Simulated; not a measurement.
# CaZr, a composed functional: a self-consistent calculation at fixed positions

Program: an electronic-structure code (development build), plane waves with its own PAW datasets. The cell is a known structure type with other elements put in, then strained and with its atoms displaced. It was generated, and needn't be a real material.

## Input

Lengths are in Å, energies in eV and positions fractional. Keys for the starting density, mixing and convergence are left out.

```yaml
crystal:
  lattice:
    - [-0.060621, 2.82101, 2.871707]
    - [2.839893, -0.024682, 2.835768]
    - [2.780202, 2.725381, 0.035009]
  atoms:
    - { symbol: Ca, position: [0.93408, 0.034993, 0.006321] }
    - { symbol: Zr, position: [0.482961, 0.479285, 0.510894] }
kpoints:
  mp_grid: { grid: [5, 6, 6], shift: [0.0, 0.0, 0.0] }
magnetization:
  spin_polarized: false
scf:
  occupations: { method: fermi_dirac }
  lower_state_search: "off"
hamiltonian:
  pseudopotentials: { kind: paw }
  xc:
    exchange: { pbe: { weight: 1.0, kappa: 0.612, mu: 0.1997 } }
    correlation: pbe
basis:
  ecutwfc: 420
```

## Result

- Free energy: -5974.2116 eV per cell, -2987.1058 eV per atom (its zero depends on the PAW datasets)
- Energy extrapolated to zero smearing: -5974.1525 eV per cell
- Valence electrons: 22
- k-points at the start of the run: 92
- Spin: not polarised

Electrons near each atom are the smooth valence density's integral over a sphere (radii in Å: Ca 1.40, Zr 1.40). The spheres may overlap, only waves up to 11 Å⁻¹ are summed, and the values aren't ionic charges.

| Atom | Electrons |
|---|---|
| Ca 1 | 8.98 |
| Zr 2 | 10.19 |

Long-wave Fourier components of the smooth valence density, as its integral over the cell times exp(-iG·r), in electrons:

| h k l | d, Å | Re | Im |
|---|---|---|---|
| 1 0 0 | 3.331 | -0.97 | 1.74 |
| 0 1 0 | 3.275 | -0.54 | -2.14 |
| 1 1 1 | 3.236 | -0.40 | -0.15 |
| 0 0 1 | 3.182 | -0.37 | 0.20 |
| 0 1 1 | 2.838 | 10.6 | -1.02 |
| 1 1 0 | 2.836 | 10.5 | 2.31 |
| 1 0 1 | 2.783 | 10.2 | 2.10 |
| 1 -1 0 | 2.031 | 6.29 | 2.10 |
| 2 1 1 | 2.012 | 6.20 | 2.84 |
| 1 2 1 | 2.006 | 6.73 | 0.72 |
| 1 0 -1 | 2.006 | 6.46 | 2.16 |
| 0 1 -1 | 1.962 | 6.49 | -0.01 |
| 1 1 2 | 1.946 | 6.49 | 0.70 |
| 1 -1 -1 | 1.733 | -0.11 | 1.67 |

This state isn't known to be the ground state.
